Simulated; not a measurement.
# Ti4Zr6Ga5In, a composed functional +U: a self-consistent calculation at fixed positions

Program: an electronic-structure code (development build), plane waves with its own PAW datasets. The cell is a crystal's, with a point defect. It was generated, and needn't be a real material.

## Input

Lengths are in Å, energies in eV and positions fractional. Keys for the starting density, mixing and convergence are left out.

```yaml
crystal:
  lattice:
    - [7.811927, -0.010002, -0.209944]
    - [-3.914626, 6.8679, 0.002303]
    - [-0.146016, -0.082453, 5.288813]
  atoms:
    - { symbol: Ti, position: [0.334304, 0.653982, 0.98748] }
    - { symbol: Ti, position: [0.664613, 0.367325, 0.492491] }
    - { symbol: Ti, position: [0.716958, 0.359351, 0.021924] }
    - { symbol: Ti, position: [0.308168, 0.645214, 0.512943] }
    - { symbol: Zr, position: [0.229931, 0.985674, 0.263041] }
    - { symbol: Zr, position: [0.236382, 0.237682, 0.743896] }
    - { symbol: Zr, position: [0.010494, 0.261134, 0.310803] }
    - { symbol: Zr, position: [0.733509, 0.995853, 0.731302] }
    - { symbol: Zr, position: [0.740376, 0.742912, 0.230177] }
    - { symbol: Zr, position: [0.035532, 0.788338, 0.730501] }
    - { symbol: Ga, position: [0.606248, 0.0135, 0.273094] }
    - { symbol: Ga, position: [0.592699, 0.590956, 0.775988] }
    - { symbol: In, position: [0.0016, 0.608237, 0.263612] }
    - { symbol: Ga, position: [0.398909, 0.994347, 0.735618] }
    - { symbol: Ga, position: [0.417405, 0.443974, 0.271872] }
    - { symbol: Ga, position: [0.967555, 0.362371, 0.771503] }
kpoints:
  mp_grid: { grid: [3, 3, 4], shift: [0.5, 0.0, 0.5] }
magnetization:
  spin_polarized: false
scf:
  occupations: { method: gaussian, width: 0.0946 }
  lower_state_search: "off"
hamiltonian:
  pseudopotentials: { kind: paw }
  xc:
    exchange: { pbe: { weight: 1.0, kappa: 1.039, mu: 0.1282 } }
    correlation: pbe
  hubbard:
    projectors: all-electron-ortho-atomic
    sites: [{ species: Ti, l: d, u_eff: 5.42 }]
basis:
  ecutwfc: 420
```

## Result

- Free energy: -58850.1119 eV per cell, -3678.1320 eV per atom (its zero depends on the PAW datasets)
- Energy extrapolated to zero smearing: -58850.0809 eV per cell
- Valence electrons: 198
- k-points at the start of the run: 18
- Spin: not polarised

Electrons near each atom are the smooth valence density's integral over a sphere (radii in Å: Ti 1.40, Zr 1.40, Ga 1.40, In 1.40). The spheres may overlap, only waves up to 11 Å⁻¹ are summed, and the values aren't ionic charges.

| Atom | Electrons |
|---|---|
| Ti 1 | 10.97 |
| Ti 2 | 10.99 |
| Ti 3 | 11.08 |
| Ti 4 | 11.09 |
| Zr 5 | 10.14 |
| Zr 6 | 10.12 |
| Zr 7 | 10.21 |
| Zr 8 | 10.17 |
| Zr 9 | 10.24 |
| Zr 10 | 10.19 |
| Ga 11 | 12.39 |
| Ga 12 | 12.50 |
| In 13 | 12.30 |
| Ga 14 | 12.52 |
| Ga 15 | 12.59 |
| Ga 16 | 12.61 |

Eigenvalues of the Hubbard occupation matrices (for one spin):

- Ti 1 3d: 0.14 0.15 0.17 0.23 0.69
- Ti 2 3d: 0.16 0.18 0.18 0.34 0.50
- Ti 3 3d: 0.14 0.15 0.21 0.27 0.62
- Ti 4 3d: 0.13 0.17 0.19 0.28 0.64

Long-wave Fourier components of the smooth valence density, as its integral over the cell times exp(-iG·r), in electrons:

| h k l | d, Å | Re | Im |
|---|---|---|---|
| 0 1 0 | 6.860 | -18.2 | 1.95 |
| 1 -1 0 | 6.794 | -14.2 | 2.41 |
| 1 0 0 | 6.772 | -12.3 | 0.80 |
| 0 0 1 | 5.281 | -7.60 | 1.03 |
| 1 0 -1 | 4.297 | -4.24 | 4.51 |
| 0 1 -1 | 4.248 | -6.20 | -2.27 |
| 1 -1 -1 | 4.236 | 2.49 | 1.71 |
| 0 1 1 | 4.124 | -1.46 | 8.79 |
| 1 -1 1 | 4.106 | -1.33 | -0.58 |
| 1 0 1 | 4.044 | 3.60 | 5.10 |
| 1 -2 0 | 3.952 | -16.3 | -6.80 |
| 1 1 0 | 3.939 | 4.26 | -9.53 |
| 2 -1 0 | 3.902 | -9.24 | -5.50 |
| 0 2 0 | 3.430 | 11.0 | 2.47 |

This state isn't known to be the ground state.
